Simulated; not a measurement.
# Br2N2Hf2, r2SCAN: a self-consistent calculation at fixed positions

Program: an electronic-structure code (development build), plane waves with its own PAW datasets. The cell is strained, with displaced atoms. It was generated, and needn't be a real material.

## Input

Lengths are in Å, energies in eV and positions fractional. Keys for the starting density, mixing and convergence are left out.

```yaml
crystal:
  lattice:
    - [3.988695, 0.060317, -0.036127]
    - [0.052176, 3.575228, 0.042063]
    - [-0.075861, 0.102107, 8.776108]
  atoms:
    - { symbol: Br, position: [0.252163, 0.227555, 0.338758] }
    - { symbol: Br, position: [0.736985, 0.772488, 0.646209] }
    - { symbol: "N", position: [0.248615, 0.249143, 0.961408] }
    - { symbol: "N", position: [0.741423, 0.738817, 0.033301] }
    - { symbol: Hf, position: [0.282986, 0.762954, 0.097508] }
    - { symbol: Hf, position: [0.758048, 0.236686, 0.900911] }
kpoints:
  mp_grid: { grid: [5, 5, 2], shift: [0.0, 0.5, 0.0] }
magnetization:
  spin_polarized: false
scf:
  occupations: { method: gaussian, width: 0.0969 }
  lower_state_search: "off"
hamiltonian:
  pseudopotentials: { kind: paw }
  xc: r2scan
basis:
  ecutwfc: 500
```

## Result

- Free energy: -37832.3923 eV per cell, -6305.3987 eV per atom (its zero depends on the PAW datasets)
- Energy extrapolated to zero smearing: -37832.3923 eV per cell
- Valence electrons: 76
- k-points at the start of the run: 26
- Spin: not polarised

Electrons near each atom are the smooth valence density's integral over a sphere (radii in Å: Br 1.40, N 1.02, Hf 1.40). The spheres may overlap, only waves up to 11 Å⁻¹ are summed, and the values aren't ionic charges.

| Atom | Electrons |
|---|---|
| Br 1 | 6.13 |
| Br 2 | 6.10 |
| N 3 | 5.18 |
| N 4 | 5.22 |
| Hf 5 | 24.40 |
| Hf 6 | 24.31 |

Long-wave Fourier components of the smooth valence density, as its integral over the cell times exp(-iG·r), in electrons:

| h k l | d, Å | Re | Im |
|---|---|---|---|
| 0 0 1 | 8.773 | 42.0 | 0.03 |
| 0 0 2 | 4.387 | 18.3 | 0.04 |
| 1 0 0 | 3.987 | -3.72 | 0.36 |
| 1 0 -1 | 3.655 | 24.2 | -2.77 |
| 1 0 1 | 3.605 | -28.9 | 2.60 |
| 0 1 0 | 3.573 | 3.99 | 0.01 |
| 0 1 1 | 3.337 | 19.0 | -0.06 |
| 0 1 -1 | 3.282 | -15.5 | -0.20 |
| 1 0 -2 | 2.978 | 23.0 | -4.04 |
| 0 0 3 | 2.924 | 1.42 | 0.90 |
| 1 0 2 | 2.924 | -24.9 | 4.77 |
| 0 1 2 | 2.803 | 39.2 | 0.97 |
| 0 1 -2 | 2.739 | -37.5 | 0.69 |
| 1 1 0 | 2.702 | 20.5 | -4.68 |

This state isn't known to be the ground state.
